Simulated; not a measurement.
# SiNi4O8, PBEsol: a self-consistent calculation at fixed positions

Program: an electronic-structure code (development build), plane waves with its own PAW datasets. The cell is a known structure type with other elements put in, at an estimated volume. It was generated, and needn't be a real material.

## Input

Lengths are in Å, energies in eV and positions fractional. Keys for the starting density, mixing and convergence are left out.

```yaml
crystal:
  lattice:
    - [0.0, 2.76859914, 0.0]
    - [5.60583629, -1.38429907, 0.0]
    - [-0.62353836, 1.38429907, -7.09962647]
  atoms:
    - { symbol: Si, position: [0.0, 0.0, 0.0] }
    - { symbol: Ni, position: [0.7576, 0.1556, 0.6404] }
    - { symbol: Ni, position: [0.2424, 0.8444, 0.3596] }
    - { symbol: Ni, position: [0.4621, 0.6433, 0.7191] }
    - { symbol: Ni, position: [0.5379, 0.3567, 0.2809] }
    - { symbol: O, position: [0.1627, 0.1071, 0.7817] }
    - { symbol: O, position: [0.8373, 0.8929, 0.2183] }
    - { symbol: O, position: [0.6446, 0.8274, 0.5382] }
    - { symbol: O, position: [0.3554, 0.1726, 0.4618] }
    - { symbol: O, position: [0.4403, 0.8068, 0.9262] }
    - { symbol: O, position: [0.5597, 0.1932, 0.0738] }
    - { symbol: O, position: [0.8912, 0.476, 0.6936] }
    - { symbol: O, position: [0.1088, 0.524, 0.3064] }
kpoints:
  mp_grid: { grid: [7, 3, 3], shift: [0.0, 0.0, 0.0] }
magnetization:
  spin_polarized: false
scf:
  occupations: { method: fermi_dirac }
  lower_state_search: "off"
hamiltonian:
  pseudopotentials: { kind: paw }
  xc: pbesol
basis:
  ecutwfc: 420
```

## Result

- Free energy: -28320.0766 eV per cell, -2178.4674 eV per atom (its zero depends on the PAW datasets)
- Energy extrapolated to zero smearing: -28319.9703 eV per cell
- Valence electrons: 124
- k-points at the start of the run: 32
- Spin: not polarised

Electrons near each atom are the smooth valence density's integral over a sphere (radii in Å: Si 1.40, Ni 1.38, O 0.95). The spheres may overlap, only waves up to 11 Å⁻¹ are summed, and the values aren't ionic charges.

| Atom | Electrons |
|---|---|
| Si 1 | 6.62 |
| Ni 2 | 19.80 |
| Ni 3 | 19.80 |
| Ni 4 | 20.41 |
| Ni 5 | 20.41 |
| O 6 | 5.95 |
| O 7 | 5.95 |
| O 8 | 5.80 |
| O 9 | 5.80 |
| O 10 | 5.95 |
| O 11 | 5.95 |
| O 12 | 5.90 |
| O 13 | 5.90 |

Long-wave Fourier components of the smooth valence density, as its integral over the cell times exp(-iG·r), in electrons:

| h k l | d, Å | Re | Im |
|---|---|---|---|
| 0 0 1 | 7.100 | -27.4 | 0.00 |
| 0 1 0 | 5.584 | 7.29 | 0.00 |
| 0 1 -1 | 4.589 | 1.24 | 0.00 |
| 0 1 1 | 4.214 | -4.20 | 0.00 |
| 0 0 2 | 3.550 | -32.7 | 0.00 |
| 0 1 -2 | 3.122 | 35.5 | 0.00 |
| 0 1 2 | 2.884 | 3.40 | 0.00 |
| 0 2 0 | 2.792 | -16.1 | 0.00 |
| 0 2 -1 | 2.679 | -39.6 | 0.00 |
| 1 0 0 | 2.651 | -24.7 | 0.00 |
| 1 -1 1 | 2.651 | -24.7 | 0.00 |
| 1 0 1 | 2.630 | -10.5 | 0.00 |
| 1 -1 0 | 2.630 | -10.5 | 0.00 |
| 0 2 1 | 2.524 | 46.6 | 0.00 |

This state isn't known to be the ground state.
